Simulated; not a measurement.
# Zn2C2O6, PBE: a self-consistent calculation at fixed positions

Program: an electronic-structure code (development build), plane waves with its own PAW datasets. The cell is a slab in vacuum. It was generated, and needn't be a real material.

## Input

Lengths are in Å, energies in eV and positions fractional. Keys for the starting density, mixing and convergence are left out.

```yaml
crystal:
  lattice:
    - [4.67011, 0.0, 0.0]
    - [-2.340575, -5.202093, 0.0]
    - [0.0, 0.0, 12.906468]
  atoms:
    - { symbol: Zn, position: [0.035741, 0.977495, 0.040303] }
    - { symbol: Zn, position: [0.745782, 0.368747, 0.19038] }
    - { symbol: C, position: [0.408972, 0.673651, 0.110786] }
    - { symbol: C, position: [0.112046, 0.084408, 0.268809] }
    - { symbol: O, position: [0.525669, 0.611172, 0.196902] }
    - { symbol: O, position: [0.117424, 0.667924, 0.117532] }
    - { symbol: O, position: [0.567784, 0.718515, 0.03542] }
    - { symbol: O, position: [0.00351, 0.123362, 0.179577] }
    - { symbol: O, position: [0.354519, 0.056878, 0.266779] }
    - { symbol: O, position: [0.546878, 0.229452, 0.053782] }
kpoints:
  mp_grid: { grid: [4, 4, 1], shift: [0.0, 0.0, 0.0] }
magnetization:
  spin_polarized: false
scf:
  occupations: { method: fermi_dirac }
  lower_state_search: "off"
hamiltonian:
  pseudopotentials: { kind: paw }
  xc: pbe
basis:
  ecutwfc: 420
```

## Result

- Free energy: -10536.1775 eV per cell, -1053.6178 eV per atom (its zero depends on the PAW datasets)
- Energy extrapolated to zero smearing: -10536.0878 eV per cell
- Valence electrons: 68
- k-points at the start of the run: 10
- Spin: not polarised

Electrons near each atom are the smooth valence density's integral over a sphere (radii in Å: Zn 1.40, C 1.06, O 0.95). The spheres may overlap, only waves up to 11 Å⁻¹ are summed, and the values aren't ionic charges.

| Atom | Electrons |
|---|---|
| Zn 1 | 11.05 |
| Zn 2 | 11.33 |
| C 3 | 5.93 |
| C 4 | 5.20 |
| O 5 | 5.85 |
| O 6 | 5.85 |
| O 7 | 6.07 |
| O 8 | 5.87 |
| O 9 | 5.94 |
| O 10 | 5.40 |

Long-wave Fourier components of the smooth valence density, as its integral over the cell times exp(-iG·r), in electrons:

| h k l | d, Å | Re | Im |
|---|---|---|---|
| 0 0 1 | 12.906 | 37.7 | -44.1 |
| 0 0 2 | 6.453 | -4.56 | -33.5 |
| 0 1 0 | 5.202 | 6.07 | -2.38 |
| 0 1 1 | 4.825 | -2.62 | 3.47 |
| 0 1 -1 | 4.825 | 8.71 | 4.71 |
| 0 0 3 | 4.302 | -6.18 | -5.18 |
| 1 -1 0 | 4.262 | 7.21 | -8.82 |
| 1 0 0 | 4.259 | -0.38 | 1.06 |
| 0 1 2 | 4.050 | 7.50 | 15.0 |
| 0 1 -2 | 4.050 | 4.38 | 5.55 |
| 1 -1 1 | 4.047 | -0.65 | -3.60 |
| 1 -1 -1 | 4.047 | 12.6 | -1.28 |
| 1 0 1 | 4.044 | 2.17 | 2.92 |
| 1 0 -1 | 4.044 | 0.23 | 1.45 |

This state isn't known to be the ground state.
